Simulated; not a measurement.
# Pt4Si4, r2SCAN: a self-consistent calculation at fixed positions

Program: an electronic-structure code (development build), plane waves with its own PAW datasets. The cell is a slab in vacuum. It was generated, and needn't be a real material.

## Input

Lengths are in Å, energies in eV and positions fractional. Keys for the starting density, mixing and convergence are left out.

```yaml
crystal:
  lattice:
    - [3.534424, 0.0, 0.0]
    - [0.213428, -5.558358, 0.0]
    - [0.0, 0.0, 21.90901416]
  atoms:
    - { symbol: Pt, position: [0.281168, 0.96824, 0.54976523] }
    - { symbol: Pt, position: [0.725021, 0.963156, 0.44175953] }
    - { symbol: Pt, position: [0.750042, 0.518294, 0.41025805] }
    - { symbol: Pt, position: [0.272317, 0.441117, 0.5903308] }
    - { symbol: Si, position: [0.202916, 0.170959, 0.38796816] }
    - { symbol: Si, position: [0.812095, 0.752679, 0.61203184] }
    - { symbol: Si, position: [0.807502, 0.312009, 0.53227733] }
    - { symbol: Si, position: [0.193351, 0.69544, 0.47231592] }
kpoints:
  mp_grid: { grid: [5, 3, 1], shift: [0.0, 0.5, 0.0] }
magnetization:
  spin_polarized: false
scf:
  occupations: { method: gaussian, width: 0.0304 }
  lower_state_search: "off"
hamiltonian:
  pseudopotentials: { kind: paw }
  xc: r2scan
efield:
  axis: 3
  dipole_correction: true
basis:
  ecutwfc: 500
```

## Result

- Free energy: -52702.7199 eV per cell, -6587.8400 eV per atom (its zero depends on the PAW datasets)
- Energy extrapolated to zero smearing: -52702.7183 eV per cell
- Valence electrons: 88
- k-points at the start of the run: 8
- Spin: not polarised

Electrons near each atom are the smooth valence density's integral over a sphere (radii in Å: Pt 1.40, Si 1.40). The spheres may overlap, only waves up to 11 Å⁻¹ are summed, and the values aren't ionic charges.

| Atom | Electrons |
|---|---|
| Pt 1 | 17.23 |
| Pt 2 | 17.37 |
| Pt 3 | 17.10 |
| Pt 4 | 17.28 |
| Si 5 | 3.26 |
| Si 6 | 3.27 |
| Si 7 | 3.71 |
| Si 8 | 3.98 |

Long-wave Fourier components of the smooth valence density, as its integral over the cell times exp(-iG·r), in electrons:

| h k l | d, Å | Re | Im |
|---|---|---|---|
| 0 0 1 | 21.909 | -77.3 | -0.72 |
| 0 0 2 | 10.954 | 49.4 | 1.18 |
| 0 0 3 | 7.303 | -15.1 | -1.17 |
| 0 1 0 | 5.558 | -0.18 | 3.18 |
| 0 0 4 | 5.477 | -14.2 | 0.61 |
| 0 1 1 | 5.388 | -0.43 | -4.35 |
| 0 1 -1 | 5.388 | -4.46 | -2.25 |
| 0 1 2 | 4.957 | 4.79 | 5.04 |
| 0 1 -2 | 4.957 | 13.1 | 2.01 |
| 0 1 3 | 4.423 | -10.0 | -4.75 |
| 0 1 -3 | 4.423 | -22.0 | -2.45 |
| 0 0 5 | 4.382 | 31.7 | 0.41 |
| 0 1 4 | 3.901 | 13.3 | 3.37 |
| 0 1 -4 | 3.901 | 26.3 | 3.05 |

This state isn't known to be the ground state.
